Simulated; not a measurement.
# Cl6HfTe4, PBE: a self-consistent calculation at fixed positions

Program: an electronic-structure code (development build), plane waves with its own PAW datasets. The cell is strained, with displaced atoms. It was generated, and needn't be a real material.

## Input

Lengths are in Å, energies in eV and positions fractional. Keys for the starting density, mixing and convergence are left out.

```yaml
crystal:
  lattice:
    - [6.84853, 0.001425, 0.012835]
    - [0.634556, 6.769186, -0.047691]
    - [1.980216, 1.948524, 7.331683]
  atoms:
    - { symbol: Cl, position: [0.121301, 0.652254, 0.111189] }
    - { symbol: Cl, position: [0.880774, 0.34959, 0.895182] }
    - { symbol: Hf, position: [0.999837, 0.007395, 0.997104] }
    - { symbol: Cl, position: [0.21806, 0.029352, 0.692261] }
    - { symbol: Cl, position: [0.782971, 0.980018, 0.309444] }
    - { symbol: Cl, position: [0.263412, 0.124421, 0.074086] }
    - { symbol: Cl, position: [0.727436, 0.873828, 0.906555] }
    - { symbol: Te, position: [0.512347, 0.423841, 0.279204] }
    - { symbol: Te, position: [0.502035, 0.576463, 0.715751] }
    - { symbol: Te, position: [0.268388, 0.681268, 0.4609] }
    - { symbol: Te, position: [0.724189, 0.313955, 0.539441] }
kpoints:
  mp_grid: { grid: [3, 3, 3], shift: [0.0, 0.0, 0.0] }
magnetization:
  spin_polarized: false
scf:
  occupations: { method: fermi_dirac }
  lower_state_search: "off"
hamiltonian:
  pseudopotentials: { kind: paw }
  xc: pbe
basis:
  ecutwfc: 420
```

## Result

- Free energy: -50128.5537 eV per cell, -4557.1412 eV per atom (its zero depends on the PAW datasets)
- Energy extrapolated to zero smearing: -50128.5507 eV per cell
- Valence electrons: 132
- k-points at the start of the run: 14
- Spin: not polarised

Electrons near each atom are the smooth valence density's integral over a sphere (radii in Å: Cl 1.28, Hf 1.40, Te 1.40). The spheres may overlap, only waves up to 11 Å⁻¹ are summed, and the values aren't ionic charges.

| Atom | Electrons |
|---|---|
| Cl 1 | 6.23 |
| Cl 2 | 6.26 |
| Hf 3 | 24.05 |
| Cl 4 | 6.24 |
| Cl 5 | 6.23 |
| Cl 6 | 6.29 |
| Cl 7 | 6.22 |
| Te 8 | 13.97 |
| Te 9 | 13.97 |
| Te 10 | 13.94 |
| Te 11 | 13.98 |

Long-wave Fourier components of the smooth valence density, as its integral over the cell times exp(-iG·r), in electrons:

| h k l | d, Å | Re | Im |
|---|---|---|---|
| 0 0 1 | 7.342 | 6.56 | 0.86 |
| 1 0 0 | 6.621 | 1.64 | 1.08 |
| 0 1 0 | 6.554 | 0.99 | -1.46 |
| 0 1 1 | 5.640 | 32.9 | -0.22 |
| 1 0 1 | 5.632 | 30.3 | -0.55 |
| 1 1 1 | 4.816 | 12.9 | -3.22 |
| 1 1 0 | 4.725 | 61.0 | -1.42 |
| 1 -1 0 | 4.594 | 21.8 | 0.18 |
| 1 0 -1 | 4.419 | 38.2 | -0.39 |
| 0 1 -1 | 4.376 | 34.9 | -2.09 |
| 1 -1 -1 | 3.910 | 35.6 | -0.45 |
| 1 -1 1 | 3.878 | 26.4 | 2.35 |
| 0 0 2 | 3.671 | 18.2 | 0.58 |
| 0 1 2 | 3.611 | 19.8 | 0.00 |

This state isn't known to be the ground state.
